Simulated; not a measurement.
# Au2InLu, a composed functional: a self-consistent calculation at fixed positions

Program: an electronic-structure code (development build), plane waves with its own PAW datasets. The cell is a known structure type with other elements put in, at an estimated volume, with no exact symmetry. It was generated, and needn't be a real material.

## Input

Lengths are in Å, energies in eV and positions fractional. Keys for the starting density, mixing and convergence are left out.

```yaml
crystal:
  lattice:
    - [-0.01170045, 3.39852139, 3.41227617]
    - [3.4176071, -0.02518417, 3.42575989]
    - [3.39497471, 3.3893747, -0.00255277]
  atoms:
    - { symbol: Au, position: [0.230572, 0.312179, 0.232023] }
    - { symbol: Au, position: [0.759232, 0.766844, 0.75707] }
    - { symbol: In, position: [0.97413, 0.032747, 0.976177] }
    - { symbol: Lu, position: [0.467981, 0.537673, 0.521879] }
kpoints:
  mp_grid: { grid: [5, 5, 5], shift: [0.0, 0.5, 0.5] }
magnetization:
  spin_polarized: false
scf:
  occupations: { method: fermi_dirac, width: 0.0697 }
  lower_state_search: "off"
hamiltonian:
  pseudopotentials: { kind: paw }
  xc: { exchange: { slater: 0.78, rpbe: 0.22 }, correlation: lda }
basis:
  ecutwfc: 420
```

## Result

- Free energy: -45973.3983 eV per cell, -11493.3496 eV per atom (its zero depends on the PAW datasets)
- Energy extrapolated to zero smearing: -45973.3874 eV per cell
- Valence electrons: 76
- k-points at the start of the run: 63
- Spin: not polarised

Electrons near each atom are the smooth valence density's integral over a sphere (radii in Å: Au 1.40, In 1.40, Lu 1.40). The spheres may overlap, only waves up to 11 Å⁻¹ are summed, and the values aren't ionic charges.

| Atom | Electrons |
|---|---|
| Au 1 | 17.95 |
| Au 2 | 17.96 |
| In 3 | 11.56 |
| Lu 4 | 22.96 |

Long-wave Fourier components of the smooth valence density, as its integral over the cell times exp(-iG·r), in electrons:

| h k l | d, Å | Re | Im |
|---|---|---|---|
| 0 1 0 | 3.965 | -14.0 | 3.71 |
| 1 0 0 | 3.944 | -7.56 | -2.36 |
| 0 0 1 | 3.930 | -8.07 | 4.15 |
| 1 1 1 | 3.926 | -10.9 | 4.49 |
| 1 1 0 | 3.420 | 1.40 | 4.59 |
| 0 1 1 | 3.412 | 0.14 | -1.71 |
| 1 0 1 | 3.406 | 0.77 | 2.05 |
| 1 -1 0 | 2.423 | 36.5 | 13.5 |
| 1 2 1 | 2.419 | 36.4 | -14.2 |
| 0 1 -1 | 2.419 | 37.9 | -8.64 |
| 1 0 -1 | 2.412 | 38.5 | 4.93 |
| 2 1 1 | 2.408 | 38.7 | -0.74 |
| 1 1 2 | 2.399 | 37.9 | -5.67 |
| 1 2 0 | 2.068 | -5.15 | 0.97 |

This state isn't known to be the ground state.
